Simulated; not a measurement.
# Ba2Rh2, PBE: a self-consistent calculation at fixed positions

Program: an electronic-structure code (development build), plane waves with its own PAW datasets. The cell is a known structure type with other elements put in, at an estimated volume. It was generated, and needn't be a real material.

## Input

Lengths are in Å, energies in eV and positions fractional. Keys for the starting density, mixing and convergence are left out.

```yaml
crystal:
  lattice:
    - [4.857684, 0.0, 0.0]
    - [0.0, 4.857684, 0.0]
    - [0.0, 0.0, 4.400345]
  atoms:
    - { symbol: Ba, position: [0.5, 0.5, 0.0] }
    - { symbol: Rh, position: [0.0, 0.5, 0.5] }
    - { symbol: Rh, position: [0.5, 0.0, 0.5] }
    - { symbol: Ba, position: [0.0, 0.0, 0.0] }
kpoints:
  mp_grid: { grid: [4, 4, 4], shift: [0.0, 0.0, 0.0] }
magnetization:
  spin_polarized: false
scf:
  occupations: { method: gaussian, width: 0.1931 }
  lower_state_search: "off"
hamiltonian:
  pseudopotentials: { kind: paw }
  xc: pbe
basis:
  ecutwfc: 420
```

## Result

- Free energy: -24704.1934 eV per cell, -6176.0483 eV per atom (its zero depends on the PAW datasets)
- Energy extrapolated to zero smearing: -24704.1610 eV per cell
- Valence electrons: 54
- k-points at the start of the run: 18
- Spin: not polarised

Electrons near each atom are the smooth valence density's integral over a sphere (radii in Å: Ba 1.40, Rh 1.40). The spheres may overlap, only waves up to 11 Å⁻¹ are summed, and the values aren't ionic charges.

| Atom | Electrons |
|---|---|
| Ba 1 | 7.48 |
| Rh 2 | 16.04 |
| Rh 3 | 16.04 |
| Ba 4 | 7.48 |

Long-wave Fourier components of the smooth valence density, as its integral over the cell times exp(-iG·r), in electrons:

| h k l | d, Å | Re | Im |
|---|---|---|---|
| 0 0 1 | 4.400 | -15.8 | 0.00 |
| 1 1 0 | 3.435 | -15.3 | 0.00 |
| 1 -1 0 | 3.435 | -15.3 | 0.00 |
| 1 1 1 | 2.708 | 25.0 | 0.00 |
| 1 1 -1 | 2.708 | 25.0 | 0.00 |
| 1 -1 1 | 2.708 | 25.0 | 0.00 |
| 1 -1 -1 | 2.708 | 25.0 | 0.00 |
| 0 2 0 | 2.429 | 21.7 | 0.00 |
| 2 0 0 | 2.429 | 21.7 | 0.00 |
| 0 0 2 | 2.200 | 18.0 | 0.00 |
| 0 2 1 | 2.126 | -12.1 | 0.00 |
| 0 2 -1 | 2.126 | -12.1 | 0.00 |
| 2 0 1 | 2.126 | -12.1 | 0.00 |
| 2 0 -1 | 2.126 | -12.1 | 0.00 |

This state isn't known to be the ground state.
